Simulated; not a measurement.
# As3Sn4, PBE: a self-consistent calculation at fixed positions

Program: an electronic-structure code (development build), plane waves with its own PAW datasets. The cell matches entry 1010003 of the Crystallography Open Database, at 1.030 times its volume per atom.

## Input

Lengths are in Å, energies in eV and positions fractional. Keys for the starting density, mixing and convergence are left out.

```yaml
crystal:
  lattice:
    - [0.688356, -4.065499, 0.0]
    - [0.0, 2.091019, -3.553836]
    - [12.349773, 0.0, 0.0]
  atoms:
    - { symbol: As, position: [0.0, 0.0, 0.0] }
    - { symbol: Sn, position: [0.7142, 0.8571, 0.4287] }
    - { symbol: Sn, position: [0.2858, 0.1429, 0.5713] }
    - { symbol: Sn, position: [0.4286, 0.7143, 0.8571] }
    - { symbol: Sn, position: [0.5714, 0.2857, 0.1429] }
    - { symbol: As, position: [0.1428, 0.5714, 0.2858] }
    - { symbol: As, position: [0.8572, 0.4286, 0.7142] }
kpoints:
  mp_grid: { grid: [5, 5, 2], shift: [0.5, 0.0, 0.5] }
magnetization:
  spin_polarized: false
scf:
  occupations: { method: fermi_dirac, width: 0.0349 }
  lower_state_search: "off"
hamiltonian:
  pseudopotentials: { kind: paw }
  xc: pbe
basis:
  ecutwfc: 420
```

## Result

- Free energy: -38665.2956 eV per cell, -5523.6137 eV per atom (its zero depends on the PAW datasets)
- Energy extrapolated to zero smearing: -38665.2915 eV per cell
- Valence electrons: 101
- k-points at the start of the run: 15
- Spin: not polarised

Electrons near each atom are the smooth valence density's integral over a sphere (radii in Å: As 1.40, Sn 1.40). The spheres may overlap, only waves up to 11 Å⁻¹ are summed, and the values aren't ionic charges.

| Atom | Electrons |
|---|---|
| As 1 | 13.94 |
| Sn 2 | 12.21 |
| Sn 3 | 12.21 |
| Sn 4 | 12.10 |
| Sn 5 | 12.10 |
| As 6 | 13.92 |
| As 7 | 13.92 |

Long-wave Fourier components of the smooth valence density, as its integral over the cell times exp(-iG·r), in electrons:

| h k l | d, Å | Re | Im |
|---|---|---|---|
| 0 0 1 | 12.118 | 0.60 | 0.00 |
| 0 0 2 | 6.059 | -1.13 | 0.00 |
| 0 0 3 | 4.039 | 4.01 | 0.00 |
| 1 0 1 | 3.554 | -1.47 | 0.00 |
| 0 1 0 | 3.554 | -1.47 | 0.00 |
| 1 -1 0 | 3.554 | -1.47 | 0.00 |
| 1 0 0 | 3.504 | 4.22 | 0.00 |
| 1 -1 1 | 3.504 | 4.19 | 0.00 |
| 0 1 1 | 3.504 | 4.19 | 0.00 |
| 1 0 2 | 3.324 | 1.06 | 0.00 |
| 1 -1 -1 | 3.324 | 1.06 | 0.00 |
| 0 1 -1 | 3.324 | 1.06 | 0.00 |
| 1 0 -1 | 3.205 | 4.32 | 0.00 |
| 1 -1 2 | 3.205 | 4.32 | 0.00 |

This state isn't known to be the ground state.
